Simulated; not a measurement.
# I2O4Sr2Cl2, r2SCAN: a self-consistent calculation at fixed positions

Program: an electronic-structure code (development build), plane waves with its own PAW datasets. The cell is a known structure type with other elements put in, then strained and with its atoms displaced. It was generated, and needn't be a real material.

## Input

Lengths are in Å, energies in eV and positions fractional. Keys for the starting density, mixing and convergence are left out.

```yaml
crystal:
  lattice:
    - [5.667693, -0.001021, -0.082034]
    - [2.835023, -6.491985, -0.075028]
    - [0.080134, -0.02883, -5.579054]
  atoms:
    - { symbol: I, position: [0.732653, 0.527282, 0.723636] }
    - { symbol: I, position: [0.239555, 0.488222, 0.258094] }
    - { symbol: O, position: [0.26714, 0.002693, 0.998693] }
    - { symbol: O, position: [0.737791, 0.971485, 0.506201] }
    - { symbol: O, position: [0.770629, 0.022492, 0.983948] }
    - { symbol: O, position: [0.215788, 0.998154, 0.475444] }
    - { symbol: Sr, position: [0.417918, 0.159606, 0.753857] }
    - { symbol: Sr, position: [0.613391, 0.810886, 0.273741] }
    - { symbol: Cl, position: [0.059505, 0.869822, 0.741138] }
    - { symbol: Cl, position: [0.913681, 0.128685, 0.213968] }
kpoints:
  mp_grid: { grid: [4, 3, 3], shift: [0.0, 0.5, 0.0] }
magnetization:
  spin_polarized: false
scf:
  occupations: { method: gaussian, width: 0.0116 }
  lower_state_search: "off"
hamiltonian:
  pseudopotentials: { kind: paw }
  xc: r2scan
basis:
  ecutwfc: 500
```

## Result

- Free energy: -26601.2164 eV per cell, -2660.1216 eV per atom (its zero depends on the PAW datasets)
- Energy extrapolated to zero smearing: -26601.2155 eV per cell
- Valence electrons: 92
- k-points at the start of the run: 19
- Spin: not polarised

Electrons near each atom are the smooth valence density's integral over a sphere (radii in Å: I 1.40, O 0.95, Sr 1.40, Cl 1.28). The spheres may overlap, only waves up to 11 Å⁻¹ are summed, and the values aren't ionic charges.

| Atom | Electrons |
|---|---|
| I 1 | 15.11 |
| I 2 | 15.09 |
| O 3 | 5.52 |
| O 4 | 5.60 |
| O 5 | 5.57 |
| O 6 | 5.47 |
| Sr 7 | 8.36 |
| Sr 8 | 8.33 |
| Cl 9 | 5.95 |
| Cl 10 | 6.06 |

Long-wave Fourier components of the smooth valence density, as its integral over the cell times exp(-iG·r), in electrons:

| h k l | d, Å | Re | Im |
|---|---|---|---|
| 0 1 0 | 6.491 | 8.28 | 2.36 |
| 0 0 1 | 5.577 | -3.15 | 0.00 |
| 1 1 0 | 5.193 | -5.21 | 0.59 |
| 1 0 0 | 5.193 | -2.12 | 1.98 |
| 0 1 1 | 4.252 | 4.60 | -2.74 |
| 0 1 -1 | 4.209 | 1.38 | -5.52 |
| 1 1 1 | 3.860 | 16.6 | 1.77 |
| 1 0 1 | 3.843 | -14.1 | -4.35 |
| 1 0 -1 | 3.759 | 15.5 | 0.74 |
| 1 1 -1 | 3.744 | -11.6 | 0.50 |
| 1 2 0 | 3.439 | 8.38 | -0.45 |
| 1 -1 0 | 3.439 | 7.83 | 0.42 |
| 0 2 0 | 3.246 | 32.6 | -2.86 |
| 1 2 1 | 2.962 | -33.8 | -2.54 |

This state isn't known to be the ground state.
